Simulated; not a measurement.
# SbNiTb, LDA with spin-orbit coupling: a self-consistent calculation at fixed positions

Program: an electronic-structure code (development build), plane waves with its own PAW datasets. The cell is strained, with displaced atoms. It was generated, and needn't be a real material.

## Input

Lengths are in Å, energies in eV and positions fractional. Keys for the starting density, mixing and convergence are left out.

```yaml
crystal:
  lattice:
    - [-0.011142, 3.214257, 3.171356]
    - [3.178503, -0.007402, 3.167616]
    - [3.192426, 3.224439, -0.021325]
  atoms:
    - { symbol: Sb, position: [0.071296, 0.919846, 0.916331] }
    - { symbol: Ni, position: [0.270381, 0.343494, 0.219095], spin: 2, spin_axis: [-0.17738, -0.61684, -0.76684] }
    - { symbol: Tb, position: [0.527723, 0.461024, 0.553558], spin: 6, spin_axis: [-0.17738, -0.61684, -0.76684] }
kpoints:
  mp_grid: { grid: [5, 5, 5], shift: [0.0, 0.5, 0.0] }
magnetization:
  noncollinear: true
  spin_orbit: true
scf:
  occupations: { method: fermi_dirac, width: 0.0937 }
hamiltonian:
  pseudopotentials: { kind: paw_fr }
  xc: lda
basis:
  ecutwfc: 420
```

## Result

- Free energy: -21857.0284 eV per cell, -7285.6761 eV per atom (its zero depends on the PAW datasets)
- Energy extrapolated to zero smearing: -21856.9269 eV per cell
- Valence electrons: 52
- k-points at the start of the run: 125
- Spin: spinor wavefunctions
- Total spin moment of the cell: about (-4.4, -3.5, 1.7) μB

Electrons near each atom are the smooth valence density's integral over a sphere (radii in Å: Sb 1.40, Ni 1.38, Tb 1.40). The spheres may overlap, only waves up to 11 Å⁻¹ are summed, and the values aren't ionic charges. The spin moments are the program's own, under a smooth weight round each atom that overlaps its neighbours', so an atom can show some of a neighbour's spin and they needn't add up to the total.

| Atom | Electrons | Spin moment (x, y, z), μB |
|---|---|---|
| Sb 1 | 13.53 | 0.00, 0.00, 0.00 |
| Ni 2 | 18.03 | -0.06, -0.05, 0.02 |
| Tb 3 | 17.01 | -4.17, -3.28, 1.62 |

Long-wave Fourier components of the smooth valence density, as its integral over the cell times exp(-iG·r), in electrons:

| h k l | d, Å | Re | Im |
|---|---|---|---|
| 0 0 1 | 3.710 | -0.62 | -4.97 |
| 1 0 0 | 3.695 | -5.62 | -17.0 |
| 0 1 0 | 3.688 | -12.1 | -10.6 |
| 1 1 1 | 3.677 | 3.27 | 22.1 |
| 1 0 1 | 3.223 | 5.92 | -6.18 |
| 0 1 1 | 3.191 | 3.82 | 12.3 |
| 1 1 0 | 3.180 | 10.8 | 10.6 |
| 0 1 -1 | 2.270 | 22.3 | -3.46 |
| 1 1 2 | 2.268 | 21.2 | -2.71 |
| 1 -1 0 | 2.267 | 22.3 | -3.91 |
| 1 0 -1 | 2.261 | 23.4 | -7.77 |
| 2 1 1 | 2.257 | 23.8 | -9.82 |
| 1 2 1 | 2.244 | 16.9 | -4.59 |
| 1 0 2 | 1.944 | -2.95 | 18.6 |

This state isn't known to be the ground state. An open f shell has many self-consistent states, and a run often ends in a higher one.
